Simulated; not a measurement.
# SrTl, r2SCAN: a self-consistent calculation at fixed positions

Program: an electronic-structure code (development build), plane waves with its own PAW datasets. The cell matches entry 1527197 of the Crystallography Open Database, at 1.017 times its volume per atom.

## Input

Lengths are in Å, energies in eV and positions fractional. Keys for the starting density, mixing and convergence are left out.

```yaml
crystal:
  lattice:
    - [4.061171, 0.0, 0.0]
    - [0.0, 4.061171, 0.0]
    - [0.0, 0.0, 4.061171]
  atoms:
    - { symbol: Sr, position: [0.0, 0.0, 0.0] }
    - { symbol: Tl, position: [0.5, 0.5, 0.5] }
kpoints:
  mp_grid: { grid: [5, 5, 5], shift: [0.5, 0.5, 0.5] }
magnetization:
  spin_polarized: false
scf:
  occupations: { method: gaussian, width: 0.2271 }
  lower_state_search: "off"
hamiltonian:
  pseudopotentials: { kind: paw }
  xc: r2scan
basis:
  ecutwfc: 500
```

## Result

- Free energy: -15014.7632 eV per cell, -7507.3816 eV per atom (its zero depends on the PAW datasets)
- Energy extrapolated to zero smearing: -15014.7443 eV per cell
- Valence electrons: 23
- k-points at the start of the run: 10
- Spin: not polarised

Electrons near each atom are the smooth valence density's integral over a sphere (radii in Å: Sr 1.40, Tl 1.40). The spheres may overlap, only waves up to 11 Å⁻¹ are summed, and the values aren't ionic charges.

| Atom | Electrons |
|---|---|
| Sr 1 | 8.01 |
| Tl 2 | 11.32 |

Long-wave Fourier components of the smooth valence density, as its integral over the cell times exp(-iG·r), in electrons:

| h k l | d, Å | Re | Im |
|---|---|---|---|
| 0 0 1 | 4.061 | -2.92 | 0.00 |
| 0 1 0 | 4.061 | -2.92 | 0.00 |
| 1 0 0 | 4.061 | -2.92 | 0.00 |
| 0 1 1 | 2.872 | 10.9 | 0.00 |
| 0 1 -1 | 2.872 | 10.9 | 0.00 |
| 1 0 1 | 2.872 | 10.9 | 0.00 |
| 1 0 -1 | 2.872 | 10.9 | 0.00 |
| 1 1 0 | 2.872 | 10.9 | 0.00 |
| 1 -1 0 | 2.872 | 10.9 | 0.00 |
| 1 1 1 | 2.345 | -1.60 | 0.00 |
| 1 1 -1 | 2.345 | -1.60 | 0.00 |
| 1 -1 1 | 2.345 | -1.60 | 0.00 |
| 1 -1 -1 | 2.345 | -1.60 | 0.00 |
| 0 0 2 | 2.031 | 6.33 | 0.00 |

This state isn't known to be the ground state.
